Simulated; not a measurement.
# PdTmSn, PBE: a self-consistent calculation at fixed positions

Program: an electronic-structure code (development build), plane waves with its own PAW datasets. The cell is a known structure type with other elements put in, at an estimated volume. It was generated, and needn't be a real material.

## Input

Lengths are in Å, energies in eV and positions fractional. Keys for the starting density, mixing and convergence are left out.

```yaml
crystal:
  lattice:
    - [0.0, 3.277505, 3.277505]
    - [3.277505, 0.0, 3.277505]
    - [3.277505, 3.277505, 0.0]
  atoms:
    - { symbol: Pd, position: [0.25, 0.25, 0.25] }
    - { symbol: Tm, position: [0.5, 0.5, 0.5] }
    - { symbol: Sn, position: [0.0, 0.0, 0.0] }
kpoints:
  mp_grid: { grid: [5, 5, 5], shift: [0.0, 0.0, 0.0] }
magnetization:
  spin_polarized: false
scf:
  occupations: { method: fermi_dirac, width: 0.0435 }
  lower_state_search: "off"
hamiltonian:
  pseudopotentials: { kind: paw }
  xc: pbe
basis:
  ecutwfc: 420
```

## Result

- Free energy: -25910.3938 eV per cell, -8636.7979 eV per atom (its zero depends on the PAW datasets)
- Energy extrapolated to zero smearing: -25910.3369 eV per cell
- Valence electrons: 55
- k-points at the start of the run: 10
- Spin: not polarised

Electrons near each atom are the smooth valence density's integral over a sphere (radii in Å: Pd 1.40, Tm 1.40, Sn 1.40). The spheres may overlap, only waves up to 11 Å⁻¹ are summed, and the values aren't ionic charges.

| Atom | Electrons |
|---|---|
| Pd 1 | 17.45 |
| Tm 2 | 20.94 |
| Sn 3 | 12.22 |

Long-wave Fourier components of the smooth valence density, as the integral over the cell of the density times exp(-iG·r), in electrons:

| h k l | d, Å | Re | Im |
|---|---|---|---|
| 0 0 1 | 3.784 | -7.99 | -13.6 |
| 0 1 0 | 3.784 | -7.99 | -13.6 |
| 1 0 0 | 3.784 | -7.99 | -13.6 |
| 1 1 1 | 3.784 | -7.99 | 13.6 |
| 0 1 1 | 3.277 | 12.8 | 0.00 |
| 1 0 1 | 3.277 | 12.8 | 0.00 |
| 1 1 0 | 3.277 | 12.8 | 0.00 |
| 0 1 -1 | 2.317 | 28.5 | 0.00 |
| 1 0 -1 | 2.317 | 28.5 | 0.00 |
| 1 1 2 | 2.317 | 28.5 | 0.00 |
| 1 2 1 | 2.317 | 28.5 | 0.00 |
| 1 -1 0 | 2.317 | 28.5 | 0.00 |
| 2 1 1 | 2.317 | 28.5 | 0.00 |
| 0 1 2 | 1.976 | -6.40 | 7.17 |

This state isn't known to be the ground state. Spin polarisation was switched off, and a magnetic state may lie much lower.
